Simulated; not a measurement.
# Ba2Cd2Sb2F2, PBE: a self-consistent calculation at fixed positions

Program: an electronic-structure code (development build), plane waves with its own PAW datasets. The cell matches entry 7026685 of the Crystallography Open Database, at 0.986 times its volume per atom.

## Input

Lengths are in Å, energies in eV and positions fractional. Keys for the starting density, mixing and convergence are left out.

```yaml
crystal:
  lattice:
    - [4.55820167, 0.0, 0.0]
    - [0.0, 4.55820167, 0.0]
    - [0.0, 0.0, 9.69533636]
  atoms:
    - { symbol: Ba, position: [0.25, 0.25, 0.35865] }
    - { symbol: Ba, position: [0.75, 0.75, 0.64135] }
    - { symbol: Cd, position: [0.25, 0.75, 0.0] }
    - { symbol: Cd, position: [0.75, 0.25, 0.0] }
    - { symbol: Sb, position: [0.25, 0.25, 0.81486] }
    - { symbol: Sb, position: [0.75, 0.75, 0.18514] }
    - { symbol: F, position: [0.25, 0.75, 0.5] }
    - { symbol: F, position: [0.75, 0.25, 0.5] }
kpoints:
  mp_grid: { grid: [4, 4, 2], shift: [0.5, 0.5, 0.0] }
magnetization:
  spin_polarized: false
scf:
  occupations: { method: gaussian, width: 0.0927 }
  lower_state_search: "off"
hamiltonian:
  pseudopotentials: { kind: paw }
  xc: pbe
basis:
  ecutwfc: 420
```

## Result

- Free energy: -43002.6960 eV per cell, -5375.3370 eV per atom (its zero depends on the PAW datasets)
- Energy extrapolated to zero smearing: -43002.6960 eV per cell
- Valence electrons: 104
- k-points at the start of the run: 6
- Spin: not polarised

Electrons near each atom are the smooth valence density's integral over a sphere (radii in Å: Ba 1.40, Cd 1.40, Sb 1.40, F 0.96). The spheres may overlap, only waves up to 11 Å⁻¹ are summed, and the values aren't ionic charges.

| Atom | Electrons |
|---|---|
| Ba 1 | 7.36 |
| Ba 2 | 7.36 |
| Cd 3 | 18.76 |
| Cd 4 | 18.76 |
| Sb 5 | 13.21 |
| Sb 6 | 13.21 |
| F 7 | 6.70 |
| F 8 | 6.70 |

Long-wave Fourier components of the smooth valence density, as its integral over the cell times exp(-iG·r), in electrons:

| h k l | d, Å | Re | Im |
|---|---|---|---|
| 0 0 1 | 9.695 | 24.6 | 0.00 |
| 0 0 2 | 4.848 | 27.5 | 0.00 |
| 0 1 1 | 4.125 | 12.1 | 0.00 |
| 0 1 -1 | 4.125 | -12.1 | 0.00 |
| 1 0 1 | 4.125 | 12.1 | 0.00 |
| 1 0 -1 | 4.125 | -12.1 | 0.00 |
| 0 1 2 | 3.321 | 22.0 | 0.00 |
| 0 1 -2 | 3.321 | -22.0 | 0.00 |
| 1 0 2 | 3.321 | 22.0 | 0.00 |
| 1 0 -2 | 3.321 | -22.0 | 0.00 |
| 0 0 3 | 3.232 | 5.90 | 0.00 |
| 1 1 0 | 3.223 | 13.0 | 0.00 |
| 1 -1 0 | 3.223 | -13.0 | 0.00 |
| 1 1 1 | 3.059 | 13.4 | 0.00 |

This state isn't known to be the ground state.
